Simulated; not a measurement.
# Mg6Tl6, r2SCAN: a self-consistent calculation at fixed positions

Program: an electronic-structure code (development build), plane waves with its own PAW datasets. The cell is a slab in vacuum. It was generated, and needn't be a real material.

## Input

Lengths are in Å, energies in eV and positions fractional. Keys for the starting density, mixing and convergence are left out.

```yaml
crystal:
  lattice:
    - [3.658531, 0.0, 0.0]
    - [0.068218, 8.14519, 0.0]
    - [0.0, 0.0, 18.335092]
  atoms:
    - { symbol: Mg, position: [0.940958, 0.893037, 0.028604] }
    - { symbol: Mg, position: [0.066192, 0.496309, 0.104629] }
    - { symbol: Mg, position: [0.932554, 0.11133, 0.201376] }
    - { symbol: Mg, position: [0.984352, 0.708784, 0.27672] }
    - { symbol: Mg, position: [0.982413, 0.274074, 0.377352] }
    - { symbol: Mg, position: [0.964221, 0.909654, 0.463958] }
    - { symbol: Tl, position: [0.53354, 0.227312, 0.059326] }
    - { symbol: Tl, position: [0.546167, 0.809307, 0.167122] }
    - { symbol: Tl, position: [0.4911, 0.386636, 0.234941] }
    - { symbol: Tl, position: [0.586768, 0.046583, 0.329027] }
    - { symbol: Tl, position: [0.576133, 0.62293, 0.415969] }
    - { symbol: Tl, position: [0.514349, 0.1971, 0.501222] }
kpoints:
  mp_grid: { grid: [5, 3, 1], shift: [0.5, 0.5, 0.0] }
magnetization:
  spin_polarized: false
scf:
  occupations: { method: gaussian, width: 0.0637 }
  lower_state_search: "off"
hamiltonian:
  pseudopotentials: { kind: paw }
  xc: r2scan
basis:
  ecutwfc: 500
```

## Result

- Free energy: -80306.7796 eV per cell, -6692.2316 eV per atom (its zero depends on the PAW datasets)
- Energy extrapolated to zero smearing: -80306.7692 eV per cell
- Valence electrons: 138
- k-points at the start of the run: 8
- Spin: not polarised

Electrons near each atom are the smooth valence density's integral over a sphere (radii in Å: Mg 1.40, Tl 1.40). The spheres may overlap, only waves up to 11 Å⁻¹ are summed, and the values aren't ionic charges.

| Atom | Electrons |
|---|---|
| Mg 1 | 8.65 |
| Mg 2 | 8.75 |
| Mg 3 | 8.90 |
| Mg 4 | 8.82 |
| Mg 5 | 8.95 |
| Mg 6 | 8.78 |
| Tl 7 | 11.30 |
| Tl 8 | 11.40 |
| Tl 9 | 11.37 |
| Tl 10 | 11.46 |
| Tl 11 | 11.27 |
| Tl 12 | 11.29 |

Long-wave Fourier components of the smooth valence density, as its integral over the cell times exp(-iG·r), in electrons:

| h k l | d, Å | Re | Im |
|---|---|---|---|
| 0 0 1 | 18.335 | -8.28 | -81.9 |
| 0 0 2 | 9.168 | 5.63 | -1.66 |
| 0 1 0 | 8.145 | 12.9 | -10.4 |
| 0 1 1 | 7.444 | -5.67 | 1.46 |
| 0 1 -1 | 7.444 | -1.01 | 5.32 |
| 0 0 3 | 6.112 | -8.71 | -20.8 |
| 0 1 2 | 6.089 | 7.06 | -2.88 |
| 0 1 -2 | 6.089 | 10.4 | -7.66 |
| 0 1 3 | 4.888 | 1.91 | 0.73 |
| 0 1 -3 | 4.888 | 1.57 | -3.83 |
| 0 0 4 | 4.584 | 10.8 | 1.67 |
| 0 2 0 | 4.073 | -13.3 | -1.25 |
| 0 1 4 | 3.995 | 0.28 | -4.71 |
| 0 1 -4 | 3.995 | 24.2 | 0.13 |

This state isn't known to be the ground state.
